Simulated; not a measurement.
# I6ZrCs2, PBE: a self-consistent calculation at fixed positions

Program: an electronic-structure code (development build), plane waves with its own PAW datasets. The cell is a known structure type with other elements put in, then strained and with its atoms displaced. It was generated, and needn't be a real material.

## Input

Lengths are in Å, energies in eV and positions fractional. Keys for the starting density, mixing and convergence are left out.

```yaml
crystal:
  lattice:
    - [-0.002537, 5.875908, 5.810395]
    - [5.961981, -0.105343, 5.913201]
    - [5.879347, 5.896079, -0.022708]
  atoms:
    - { symbol: I, position: [0.772885, 0.225159, 0.256188] }
    - { symbol: I, position: [0.205972, 0.781026, 0.25391] }
    - { symbol: I, position: [0.249045, 0.735206, 0.755253] }
    - { symbol: I, position: [0.758606, 0.234321, 0.758773] }
    - { symbol: I, position: [0.267863, 0.237273, 0.754541] }
    - { symbol: I, position: [0.765815, 0.77262, 0.218206] }
    - { symbol: Zr, position: [0.997599, 0.983982, 0.999121] }
    - { symbol: Cs, position: [0.255946, 0.230618, 0.284181] }
    - { symbol: Cs, position: [0.760202, 0.727388, 0.757815] }
kpoints:
  mp_grid: { grid: [3, 3, 3], shift: [0.0, 0.0, 0.5] }
magnetization:
  spin_polarized: false
scf:
  occupations: { method: fermi_dirac }
  lower_state_search: "off"
hamiltonian:
  pseudopotentials: { kind: paw }
  xc: pbe
basis:
  ecutwfc: 420
```

## Result

- Free energy: -60613.8108 eV per cell, -6734.8679 eV per atom (its zero depends on the PAW datasets)
- Energy extrapolated to zero smearing: -60613.8106 eV per cell
- Valence electrons: 132
- k-points at the start of the run: 14
- Spin: not polarised

Electrons near each atom are the smooth valence density's integral over a sphere (radii in Å: I 1.40, Zr 1.40, Cs 1.40). The spheres may overlap, only waves up to 11 Å⁻¹ are summed, and the values aren't ionic charges.

| Atom | Electrons |
|---|---|
| I 1 | 15.12 |
| I 2 | 15.15 |
| I 3 | 15.11 |
| I 4 | 15.12 |
| I 5 | 15.10 |
| I 6 | 15.20 |
| Zr 7 | 9.90 |
| Cs 8 | 6.67 |
| Cs 9 | 6.67 |

Long-wave Fourier components of the smooth valence density, as its integral over the cell times exp(-iG·r), in electrons:

| h k l | d, Å | Re | Im |
|---|---|---|---|
| 0 1 0 | 6.937 | 18.7 | 0.65 |
| 0 0 1 | 6.810 | 12.7 | 0.56 |
| 1 0 0 | 6.778 | 17.2 | 0.49 |
| 1 1 1 | 6.775 | 10.4 | 1.02 |
| 1 0 1 | 5.937 | 26.3 | -3.16 |
| 0 1 1 | 5.921 | 25.6 | -2.53 |
| 1 1 0 | 5.872 | 26.2 | 7.51 |
| 1 -1 0 | 4.223 | -6.20 | -3.34 |
| 0 1 -1 | 4.220 | -7.50 | 10.5 |
| 1 2 1 | 4.197 | -7.94 | 0.34 |
| 1 1 2 | 4.163 | -8.51 | 0.95 |
| 1 0 -1 | 4.142 | -7.95 | 10.3 |
| 2 1 1 | 4.131 | -7.30 | -0.48 |
| 1 -1 1 | 3.615 | 6.84 | -1.88 |

This state isn't known to be the ground state.
